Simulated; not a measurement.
# Tl4Cd4Au4, r2SCAN: a self-consistent calculation at fixed positions

Program: an electronic-structure code (development build), plane waves with its own PAW datasets. The cell is a known structure type with other elements put in, at an estimated volume. It was generated, and needn't be a real material.

## Input

Lengths are in Å, energies in eV and positions fractional. Keys for the starting density, mixing and convergence are left out.

```yaml
crystal:
  lattice:
    - [7.58745, 0.0, 0.0]
    - [0.0, 4.489791, 0.0]
    - [0.0, 0.0, 9.082457]
  atoms:
    - { symbol: Tl, position: [0.04325, 0.25, 0.6799] }
    - { symbol: Tl, position: [0.45675, 0.75, 0.1799] }
    - { symbol: Tl, position: [0.54325, 0.25, 0.8201] }
    - { symbol: Tl, position: [0.95675, 0.75, 0.3201] }
    - { symbol: Cd, position: [0.1398, 0.25, 0.05949] }
    - { symbol: Cd, position: [0.3602, 0.75, 0.55949] }
    - { symbol: Cd, position: [0.6398, 0.25, 0.44051] }
    - { symbol: Cd, position: [0.8602, 0.75, 0.94051] }
    - { symbol: Au, position: [0.24977, 0.25, 0.36901] }
    - { symbol: Au, position: [0.25023, 0.75, 0.86901] }
    - { symbol: Au, position: [0.74977, 0.25, 0.13099] }
    - { symbol: Au, position: [0.75023, 0.75, 0.63099] }
kpoints:
  mp_grid: { grid: [3, 4, 2], shift: [0.0, 0.0, 0.0] }
magnetization:
  spin_polarized: false
scf:
  occupations: { method: fermi_dirac, width: 0.0168 }
  lower_state_search: "off"
hamiltonian:
  pseudopotentials: { kind: paw }
  xc: r2scan
basis:
  ecutwfc: 500
```

## Result

- Free energy: -131561.9146 eV per cell, -10963.4929 eV per atom (its zero depends on the PAW datasets)
- Energy extrapolated to zero smearing: -131561.9113 eV per cell
- Valence electrons: 208
- k-points at the start of the run: 12
- Spin: not polarised

Electrons near each atom are the smooth valence density's integral over a sphere (radii in Å: Tl 1.40, Cd 1.40, Au 1.40). The spheres may overlap, only waves up to 11 Å⁻¹ are summed, and the values aren't ionic charges.

| Atom | Electrons |
|---|---|
| Tl 1 | 11.20 |
| Tl 2 | 11.20 |
| Tl 3 | 11.20 |
| Tl 4 | 11.20 |
| Cd 5 | 18.64 |
| Cd 6 | 18.64 |
| Cd 7 | 18.64 |
| Cd 8 | 18.64 |
| Au 9 | 17.78 |
| Au 10 | 17.78 |
| Au 11 | 17.78 |
| Au 12 | 17.78 |

Long-wave Fourier components of the smooth valence density, as its integral over the cell times exp(-iG·r), in electrons:

| h k l | d, Å | Re | Im |
|---|---|---|---|
| 1 0 1 | 5.823 | 24.4 | 0.00 |
| 1 0 -1 | 5.823 | 24.4 | 0.00 |
| 0 0 2 | 4.541 | 19.4 | 0.00 |
| 0 1 1 | 4.025 | -33.1 | 0.00 |
| 0 1 -1 | 4.025 | 33.1 | 0.00 |
| 1 0 2 | 3.897 | 16.8 | 0.00 |
| 1 0 -2 | 3.897 | -16.8 | 0.00 |
| 2 0 0 | 3.794 | -38.0 | 0.00 |
| 1 1 1 | 3.556 | -2.44 | 0.00 |
| 1 1 -1 | 3.556 | -2.44 | 0.00 |
| 1 -1 1 | 3.556 | 2.44 | 0.00 |
| 1 -1 -1 | 3.556 | 2.44 | 0.00 |
| 2 0 1 | 3.501 | -6.29 | 0.00 |
| 2 0 -1 | 3.501 | 6.29 | 0.00 |

This state isn't known to be the ground state.
